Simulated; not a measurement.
# Au2P2Ca, PBE: a self-consistent calculation at fixed positions

Program: an electronic-structure code (development build), plane waves with its own PAW datasets. The cell is a known structure type with other elements put in, then strained and with its atoms displaced. It was generated, and needn't be a real material.

## Input

Lengths are in Å, energies in eV and positions fractional. Keys for the starting density, mixing and convergence are left out.

```yaml
crystal:
  lattice:
    - [2.076309, 3.657302, 0.035067]
    - [-2.009007, 3.618445, -0.036791]
    - [0.12165, -0.001685, 7.09385]
  atoms:
    - { symbol: Au, position: [0.381511, 0.308722, 0.623486] }
    - { symbol: Au, position: [0.647226, 0.689701, 0.391749] }
    - { symbol: P, position: [0.399632, 0.330463, 0.270888] }
    - { symbol: P, position: [0.62334, 0.710884, 0.73032] }
    - { symbol: Ca, position: [0.985549, 0.935468, 0.014369] }
kpoints:
  mp_grid: { grid: [5, 5, 3], shift: [0.5, 0.5, 0.5] }
magnetization:
  spin_polarized: false
scf:
  occupations: { method: fermi_dirac }
  lower_state_search: "off"
hamiltonian:
  pseudopotentials: { kind: paw }
  xc: pbe
basis:
  ecutwfc: 420
```

## Result

- Free energy: -29628.0574 eV per cell, -5925.6115 eV per atom (its zero depends on the PAW datasets)
- Energy extrapolated to zero smearing: -29628.0040 eV per cell
- Valence electrons: 58
- k-points at the start of the run: 38
- Spin: not polarised

Electrons near each atom are the smooth valence density's integral over a sphere (radii in Å: Au 1.40, P 1.39, Ca 1.40). The spheres may overlap, only waves up to 11 Å⁻¹ are summed, and the values aren't ionic charges.

| Atom | Electrons |
|---|---|
| Au 1 | 18.07 |
| Au 2 | 18.06 |
| P 3 | 4.71 |
| P 4 | 4.80 |
| Ca 5 | 8.44 |

Long-wave Fourier components of the smooth valence density, as its integral over the cell times exp(-iG·r), in electrons:

| h k l | d, Å | Re | Im |
|---|---|---|---|
| 0 0 1 | 7.091 | -18.1 | 0.44 |
| 1 1 0 | 3.637 | -7.85 | 4.48 |
| 1 0 0 | 3.589 | -15.2 | 2.48 |
| 0 0 2 | 3.545 | 4.52 | -1.39 |
| 0 1 0 | 3.532 | -5.59 | 2.68 |
| 1 0 1 | 3.242 | 28.1 | -3.22 |
| 1 1 -1 | 3.238 | 24.3 | 3.24 |
| 1 1 1 | 3.235 | 2.84 | 2.44 |
| 0 1 -1 | 3.201 | 0.43 | 1.88 |
| 1 0 -1 | 3.164 | 8.68 | 0.85 |
| 0 1 1 | 3.124 | 23.6 | 1.36 |
| 1 0 2 | 2.561 | -9.02 | 2.41 |
| 0 1 -2 | 2.541 | 21.8 | 4.41 |
| 1 1 -2 | 2.540 | -13.7 | 2.55 |

This state isn't known to be the ground state.
